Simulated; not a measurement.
# Pb2Pd2O4, r2SCAN: a self-consistent calculation at fixed positions

Program: an electronic-structure code (development build), plane waves with its own PAW datasets. The cell is strained, with displaced atoms. It was generated, and needn't be a real material.

## Input

Lengths are in Å, energies in eV and positions fractional. Keys for the starting density, mixing and convergence are left out.

```yaml
crystal:
  lattice:
    - [0.096737, -0.005949, 4.717593]
    - [5.096593, -2.81324, 2.460473]
    - [4.92466, 2.683026, -2.264094]
  atoms:
    - { symbol: Pb, position: [0.010756, 0.746896, 0.230886] }
    - { symbol: Pb, position: [0.960556, 0.257886, 0.746239] }
    - { symbol: Pd, position: [0.501482, 0.993428, 0.502142] }
    - { symbol: Pd, position: [0.503801, 0.490721, 0.999144] }
    - { symbol: O, position: [0.995837, 0.331685, 0.353543] }
    - { symbol: O, position: [0.491288, 0.157338, 0.134782] }
    - { symbol: O, position: [0.003904, 0.634928, 0.64978] }
    - { symbol: O, position: [0.482203, 0.849691, 0.858182] }
kpoints:
  mp_grid: { grid: [5, 4, 4], shift: [0.0, 0.0, 0.0] }
magnetization:
  spin_polarized: false
scf:
  occupations: { method: gaussian, width: 0.0316 }
  lower_state_search: "off"
hamiltonian:
  pseudopotentials: { kind: paw }
  xc: r2scan
basis:
  ecutwfc: 500
```

## Result

- Free energy: -40084.2362 eV per cell, -5010.5295 eV per atom (its zero depends on the PAW datasets)
- Energy extrapolated to zero smearing: -40084.2360 eV per cell
- Valence electrons: 88
- k-points at the start of the run: 42
- Spin: not polarised

Electrons near each atom are the smooth valence density's integral over a sphere (radii in Å: Pb 1.40, Pd 1.40, O 0.95). The spheres may overlap, only waves up to 11 Å⁻¹ are summed, and the values aren't ionic charges.

| Atom | Electrons |
|---|---|
| Pb 1 | 11.87 |
| Pb 2 | 11.91 |
| Pd 3 | 17.32 |
| Pd 4 | 17.40 |
| O 5 | 5.64 |
| O 6 | 5.62 |
| O 7 | 5.62 |
| O 8 | 5.62 |

Long-wave Fourier components of the smooth valence density, as the integral over the cell of the density times exp(-iG·r), in electrons:

| h k l | d, Å | Re | Im |
|---|---|---|---|
| 0 1 1 | 5.006 | -15.1 | -0.49 |
| 0 1 0 | 4.868 | -0.81 | -1.05 |
| 0 0 1 | 4.760 | 1.52 | 0.59 |
| 1 1 0 | 4.333 | -8.97 | -0.74 |
| 1 0 -1 | 4.201 | -9.23 | 0.04 |
| 1 1 -1 | 3.580 | 8.83 | 1.64 |
| 1 0 0 | 3.573 | -8.84 | 1.18 |
| 1 2 0 | 2.980 | -37.4 | -3.32 |
| 1 1 1 | 2.927 | 36.7 | 2.72 |
| 1 -1 -1 | 2.891 | 35.9 | -0.53 |
| 0 2 1 | 2.886 | -1.83 | 2.34 |
| 1 0 -2 | 2.848 | -36.9 | 0.89 |
| 0 1 2 | 2.819 | 2.20 | 0.15 |
| 1 2 1 | 2.777 | 16.5 | 1.78 |

This state isn't known to be the ground state.
